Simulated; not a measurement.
# Ta2Co4, LDA with spin-orbit coupling: a self-consistent calculation at fixed positions

Program: an electronic-structure code (development build), plane waves with its own PAW datasets. The cell is a known structure type with other elements put in, then strained and with its atoms displaced. It was generated, and needn't be a real material.

## Input

Lengths are in Å, energies in eV and positions fractional. Keys for the starting density, mixing and convergence are left out.

```yaml
crystal:
  lattice:
    - [0.000284, 3.339805, 3.339718]
    - [3.340693, 0.00041, 3.339591]
    - [3.336466, 3.335451, 0.004637]
  atoms:
    - { symbol: Ta, position: [0.963184, 0.989164, 0.01301] }
    - { symbol: Ta, position: [0.260657, 0.257418, 0.254312] }
    - { symbol: Co, position: [0.592449, 0.63683, 0.600323] }
    - { symbol: Co, position: [0.119959, 0.680002, 0.573428] }
    - { symbol: Co, position: [0.659983, 0.591044, 0.151676] }
    - { symbol: Co, position: [0.689779, 0.103199, 0.579132] }
kpoints:
  mp_grid: { grid: [5, 5, 5], shift: [0.0, 0.0, 0.5] }
magnetization:
  noncollinear: true
  spin_orbit: true
scf:
  occupations: { method: cold, width: 0.0309 }
hamiltonian:
  pseudopotentials: { kind: paw_fr }
  xc: lda
basis:
  ecutwfc: 420
```

## Result

- Free energy: -39660.6356 eV per cell, -6610.1059 eV per atom (its zero depends on the PAW datasets)
- Energy extrapolated to zero smearing: -39660.6357 eV per cell
- Valence electrons: 94
- k-points at the start of the run: 63
- Spin: spinor wavefunctions, with every site's spin moment under 0.01 μB

Electrons near each atom are the smooth valence density's integral over a sphere (radii in Å: Ta 1.40, Co 1.39). The spheres may overlap, only waves up to 11 Å⁻¹ are summed, and the values aren't ionic charges.

| Atom | Electrons |
|---|---|
| Ta 1 | 11.49 |
| Ta 2 | 11.42 |
| Co 3 | 17.55 |
| Co 4 | 17.68 |
| Co 5 | 17.63 |
| Co 6 | 17.73 |

Long-wave Fourier components of the smooth valence density, as its integral over the cell times exp(-iG·r), in electrons:

| h k l | d, Å | Re | Im |
|---|---|---|---|
| 1 1 1 | 3.856 | -15.0 | -5.71 |
| 1 0 0 | 3.856 | -6.60 | 16.6 |
| 0 1 0 | 3.856 | -7.76 | 14.7 |
| 0 0 1 | 3.849 | -20.0 | 0.65 |
| 0 1 1 | 3.338 | -5.30 | -0.71 |
| 1 0 1 | 3.337 | 3.46 | 0.94 |
| 1 1 0 | 3.337 | 9.03 | 2.03 |
| 1 2 1 | 2.362 | 8.80 | -6.67 |
| 1 -1 0 | 2.362 | 10.1 | 0.72 |
| 2 1 1 | 2.362 | 8.35 | -12.8 |
| 1 1 2 | 2.359 | 9.77 | 5.71 |
| 1 0 -1 | 2.359 | 6.94 | -1.43 |
| 0 1 -1 | 2.358 | 7.47 | -11.0 |
| 0 2 1 | 2.014 | 16.7 | 15.4 |

This state isn't known to be the ground state.
